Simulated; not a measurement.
# Ga6Nb2, a composed functional: a self-consistent calculation at fixed positions

Program: an electronic-structure code (development build), plane waves with its own PAW datasets. The cell is a known structure type with other elements put in, at an estimated volume. It was generated, and needn't be a real material.

## Input

Lengths are in Å, energies in eV and positions fractional. Keys for the starting density, mixing and convergence are left out.

```yaml
crystal:
  lattice:
    - [5.75585448, 0.0, 0.0]
    - [0.0, 4.73938141, 0.0]
    - [0.0, 0.0, 5.06573405]
  atoms:
    - { symbol: Ga, position: [0.0, 0.5, 0.345] }
    - { symbol: Ga, position: [0.5, 0.0, 0.655] }
    - { symbol: Ga, position: [0.25, 0.0, 0.155] }
    - { symbol: Ga, position: [0.75, 0.0, 0.155] }
    - { symbol: Ga, position: [0.75, 0.5, 0.845] }
    - { symbol: Ga, position: [0.25, 0.5, 0.845] }
    - { symbol: Nb, position: [0.0, 0.0, 0.655] }
    - { symbol: Nb, position: [0.5, 0.5, 0.345] }
kpoints:
  mp_grid: { grid: [3, 4, 4], shift: [0.5, 0.0, 0.0] }
magnetization:
  spin_polarized: false
scf:
  occupations: { method: fermi_dirac }
  lower_state_search: "off"
hamiltonian:
  pseudopotentials: { kind: paw }
  xc: { exchange: r2scan, correlation: pbe }
basis:
  ecutwfc: 500
```

## Result

- Free energy: -31864.6593 eV per cell, -3983.0824 eV per atom (its zero depends on the PAW datasets)
- Energy extrapolated to zero smearing: -31864.6047 eV per cell
- Valence electrons: 104
- k-points at the start of the run: 18
- Spin: not polarised

Electrons near each atom are the smooth valence density's integral over a sphere (radii in Å: Ga 1.40, Nb 1.40). The spheres may overlap, only waves up to 11 Å⁻¹ are summed, and the values aren't ionic charges.

| Atom | Electrons |
|---|---|
| Ga 1 | 12.02 |
| Ga 2 | 12.02 |
| Ga 3 | 12.02 |
| Ga 4 | 12.02 |
| Ga 5 | 12.02 |
| Ga 6 | 12.02 |
| Nb 7 | 11.18 |
| Nb 8 | 11.18 |

Long-wave Fourier components of the smooth valence density, as its integral over the cell times exp(-iG·r), in electrons:

| h k l | d, Å | Re | Im |
|---|---|---|---|
| 0 0 1 | 5.066 | 1.28 | 0.00 |
| 1 0 1 | 3.803 | 0.00 | -2.79 |
| 1 0 -1 | 3.803 | 0.00 | 2.79 |
| 1 1 0 | 3.659 | -3.52 | 0.00 |
| 1 -1 0 | 3.659 | -3.52 | 0.00 |
| 0 1 1 | 3.461 | 0.00 | -3.28 |
| 0 1 -1 | 3.461 | 0.00 | 3.28 |
| 1 1 1 | 2.966 | 2.76 | 0.00 |
| 1 1 -1 | 2.966 | 2.76 | 0.00 |
| 1 -1 1 | 2.966 | 2.76 | 0.00 |
| 1 -1 -1 | 2.966 | 2.76 | 0.00 |
| 2 0 0 | 2.878 | -4.88 | 0.00 |
| 0 0 2 | 2.533 | -22.1 | 0.00 |
| 2 0 1 | 2.502 | -33.5 | 0.00 |

This state isn't known to be the ground state.
